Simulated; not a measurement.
# Pu2O2I2, a composed functional: a self-consistent calculation at fixed positions

Program: an electronic-structure code (development build), plane waves with its own PAW datasets. The cell matches entry 9009180 of the Crystallography Open Database, at 1.042 times its volume per atom.

## Input

Lengths are in Å, energies in eV and positions fractional. Keys for the starting density, mixing and convergence are left out.

```yaml
crystal:
  lattice:
    - [4.098216, 0.0, 0.0]
    - [0.0, 4.098216, 0.0]
    - [0.0, 0.0, 9.296522]
  atoms:
    - { symbol: Pu, position: [0.0, 0.5, 0.13], spin: 5.0 }
    - { symbol: Pu, position: [0.5, 0.0, 0.87], spin: -5.0 }
    - { symbol: O, position: [0.0, 0.0, 0.0] }
    - { symbol: O, position: [0.5, 0.5, 0.0] }
    - { symbol: I, position: [0.0, 0.5, 0.67] }
    - { symbol: I, position: [0.5, 0.0, 0.33] }
kpoints:
  mp_grid: { grid: [3, 3, 1], shift: [0, 0, 0] }
magnetization:
  spin_polarized: true
scf:
  occupations: { method: cold, width: 0.018 }
hamiltonian:
  pseudopotentials: { kind: paw }
  xc: { preset: r2scan0, exx: 0.272 }
basis:
  ecutwfc: 500
```

## Result

The hybrid ran on the mesh above. Its free energy and density were then corrected to a 5×5×2 mesh, by adding the change that an r2SCAN run showed between the two meshes.

- Free energy: -46348.4000 eV per cell, -7724.7333 eV per atom (its zero depends on the PAW datasets)
- Valence electrons: 78
- Spin: collinear
- Total spin moment of the cell: about 0.0 μB

Electrons near each atom are the smooth valence density's integral over a sphere (radii in Å: Pu 1.40, O 0.95, I 1.40). The spheres may overlap, only waves up to 11 Å⁻¹ are summed, and the values aren't ionic charges. The spin moments are the program's own, from other spheres that don't overlap.

| Atom | Electrons | Spin moment, μB |
|---|---|---|
| Pu 1 | 13.13 | 4.47 |
| Pu 2 | 13.13 | -4.47 |
| O 3 | 5.77 | 0.00 |
| O 4 | 5.77 | 0.00 |
| I 5 | 15.16 | 0.02 |
| I 6 | 15.16 | -0.02 |

Long-wave Fourier components of the smooth valence density, as the integral over the cell of the density times exp(-iG·r), in electrons:

| h k l | d, Å | Re | Im |
|---|---|---|---|
| 0 0 1 | 9.296 | 16.1 | 0.00 |
| 0 0 2 | 4.648 | -4.79 | 0.00 |
| 0 1 0 | 4.098 | 0.00 | -0.02 |
| 0 1 1 | 3.750 | 0.00 | -7.31 |
| 0 1 -1 | 3.750 | 0.00 | 7.26 |
| 1 0 1 | 3.750 | -0.03 | 7.32 |
| 1 0 -1 | 3.750 | 0.03 | -7.32 |
| 0 0 3 | 3.099 | 18.1 | 0.00 |
| 0 1 2 | 3.074 | 0.00 | 32.8 |
| 0 1 -2 | 3.074 | 0.00 | -32.8 |
| 1 0 2 | 3.074 | -0.04 | -32.8 |
| 1 0 -2 | 3.074 | 0.04 | 32.8 |
| 1 1 0 | 2.898 | -24.9 | 0.03 |
| 1 -1 0 | 2.898 | -24.9 | 0.03 |

This state isn't known to be the ground state. The atoms' spin moments are those before the correction to the finer mesh. An open f shell has many self-consistent states, and a run often ends in a higher one.
